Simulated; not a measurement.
# Li2Tb2O4, PBE +U: a self-consistent calculation at fixed positions

Program: an electronic-structure code (development build), plane waves with its own PAW datasets. The cell is a known structure type with other elements put in, at an estimated volume. It was generated, and needn't be a real material.

## Input

Lengths are in Å, energies in eV and positions fractional. Keys for the starting density, mixing and convergence are left out.

```yaml
crystal:
  lattice:
    - [0.0, 3.77494799, 5.34354242]
    - [-1.63460342, 2.83121301, 0.0]
    - [3.26920685, 1.88747803, -5.34354242]
  atoms:
    - { symbol: Li, position: [0.0, 0.0, 0.5] }
    - { symbol: Li, position: [0.5, 0.0, 0.0] }
    - { symbol: Tb, position: [0.0, 0.0, 0.0], spin: 6.0 }
    - { symbol: Tb, position: [0.5, 0.0, 0.5], spin: -6.0 }
    - { symbol: O, position: [0.028, 0.472, 0.236] }
    - { symbol: O, position: [0.528, 0.472, 0.736] }
    - { symbol: O, position: [0.472, 0.528, 0.264] }
    - { symbol: O, position: [0.972, 0.528, 0.764] }
kpoints:
  mp_grid: { grid: [4, 7, 4], shift: [0.5, 0.0, 0.5] }
magnetization:
  spin_polarized: true
scf:
  occupations: { method: fermi_dirac, width: 0.023 }
hamiltonian:
  pseudopotentials: { kind: paw }
  xc: pbe
  hubbard:
    projectors: all-electron-ortho-atomic
    sites: [{ species: Tb, l: f, u_eff: 2.09 }]
basis:
  ecutwfc: 420
```

## Result

- Free energy: -22577.3613 eV per cell, -2822.1702 eV per atom (its zero depends on the PAW datasets)
- Energy extrapolated to zero smearing: -22577.3613 eV per cell
- Valence electrons: 68
- k-points at the start of the run: 56
- Spin: collinear
- Total spin moment of the cell: about 0.0 μB

Electrons near each atom are the smooth valence density's integral over a sphere (radii in Å: Li 1.40, Tb 1.40, O 0.95). The spheres may overlap, only waves up to 11 Å⁻¹ are summed, and the values aren't ionic charges. The spin moments are the program's own, from other spheres that don't overlap.

| Atom | Electrons | Spin moment, μB |
|---|---|---|
| Li 1 | 2.54 | 0.00 |
| Li 2 | 2.54 | 0.00 |
| Tb 3 | 17.29 | 5.80 |
| Tb 4 | 17.29 | -5.80 |
| O 5 | 5.75 | 0.01 |
| O 6 | 5.75 | -0.01 |
| O 7 | 5.75 | -0.01 |
| O 8 | 5.75 | 0.01 |

Long-wave Fourier components of the smooth valence density, as its integral over the cell times exp(-iG·r), in electrons:

| h k l | d, Å | Re | Im |
|---|---|---|---|
| 1 0 -1 | 5.343 | 32.5 | 0.00 |
| 1 0 1 | 2.788 | 16.8 | 0.00 |
| 1 1 -1 | 2.788 | 16.8 | 0.00 |
| 1 1 1 | 2.788 | 16.8 | 0.00 |
| 2 0 -2 | 2.672 | 10.1 | 0.00 |
| 0 0 2 | 2.670 | 7.96 | 0.00 |
| 0 1 0 | 2.670 | 7.96 | 0.00 |
| 2 1 0 | 2.670 | 7.96 | 0.00 |
| 2 0 0 | 2.312 | 35.2 | 0.00 |
| 0 1 2 | 2.312 | 35.2 | 0.00 |
| 2 1 -2 | 2.312 | 35.2 | 0.00 |
| 1 0 -3 | 2.122 | 7.78 | 0.00 |
| 1 -1 -1 | 2.122 | 7.78 | 0.00 |
| 3 1 -1 | 2.122 | 7.78 | 0.00 |

This state isn't known to be the ground state. An open f shell has many self-consistent states, and a run often ends in a higher one.
